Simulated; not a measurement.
# Ta2Pd4, a composed functional: a self-consistent calculation at fixed positions

Program: an electronic-structure code (development build), plane waves with its own PAW datasets. The cell is a known structure type with other elements put in, at an estimated volume. It was generated, and needn't be a real material.

## Input

Lengths are in Å, energies in eV and positions fractional. Keys for the starting density, mixing and convergence are left out.

```yaml
crystal:
  lattice:
    - [0.0, 4.702614, 0.0]
    - [4.12916, -2.351307, 0.0]
    - [0.0, 0.0, -4.662319]
  atoms:
    - { symbol: Ta, position: [0.22, 0.0, 0.75] }
    - { symbol: Ta, position: [0.78, 0.0, 0.25] }
    - { symbol: Pd, position: [0.887, 0.334, 0.75] }
    - { symbol: Pd, position: [0.113, 0.666, 0.25] }
    - { symbol: Pd, position: [0.447, 0.334, 0.25] }
    - { symbol: Pd, position: [0.553, 0.666, 0.75] }
kpoints:
  mp_grid: { grid: [5, 4, 4], shift: [0.5, 0.0, 0.5] }
magnetization:
  spin_polarized: false
scf:
  occupations: { method: fermi_dirac }
  lower_state_search: "off"
hamiltonian:
  pseudopotentials: { kind: paw }
  xc: { exchange: r2scan, correlation: pbesol }
basis:
  ecutwfc: 500
```

## Result

- Free energy: -47891.3137 eV per cell, -7981.8856 eV per atom (its zero depends on the PAW datasets)
- Energy extrapolated to zero smearing: -47891.2569 eV per cell
- Valence electrons: 98
- k-points at the start of the run: 22
- Spin: not polarised

Electrons near each atom are the smooth valence density's integral over a sphere (radii in Å: Ta 1.40, Pd 1.40). The spheres may overlap, only waves up to 11 Å⁻¹ are summed, and the values aren't ionic charges.

| Atom | Electrons |
|---|---|
| Ta 1 | 11.20 |
| Ta 2 | 11.20 |
| Pd 3 | 17.67 |
| Pd 4 | 17.67 |
| Pd 5 | 17.67 |
| Pd 6 | 17.67 |

Long-wave Fourier components of the smooth valence density, as the integral over the cell of the density times exp(-iG·r), in electrons:

| h k l | d, Å | Re | Im |
|---|---|---|---|
| 0 1 0 | 4.129 | -10.9 | 0.00 |
| 1 0 0 | 4.087 | -2.00 | 0.00 |
| 1 -1 0 | 4.087 | -1.99 | 0.00 |
| 1 0 1 | 3.073 | -10.2 | 0.00 |
| 1 0 -1 | 3.073 | 10.2 | 0.00 |
| 1 -1 1 | 3.073 | -10.2 | 0.00 |
| 1 -1 -1 | 3.073 | 10.2 | 0.00 |
| 1 1 0 | 2.376 | 8.68 | 0.00 |
| 1 -2 0 | 2.376 | 8.68 | 0.00 |
| 2 -1 0 | 2.351 | -42.8 | 0.00 |
| 0 0 2 | 2.331 | -45.5 | 0.00 |
| 1 1 1 | 2.117 | 39.0 | 0.00 |
| 1 1 -1 | 2.117 | -39.0 | 0.00 |
| 1 -2 1 | 2.117 | 39.0 | 0.00 |

This state isn't known to be the ground state.
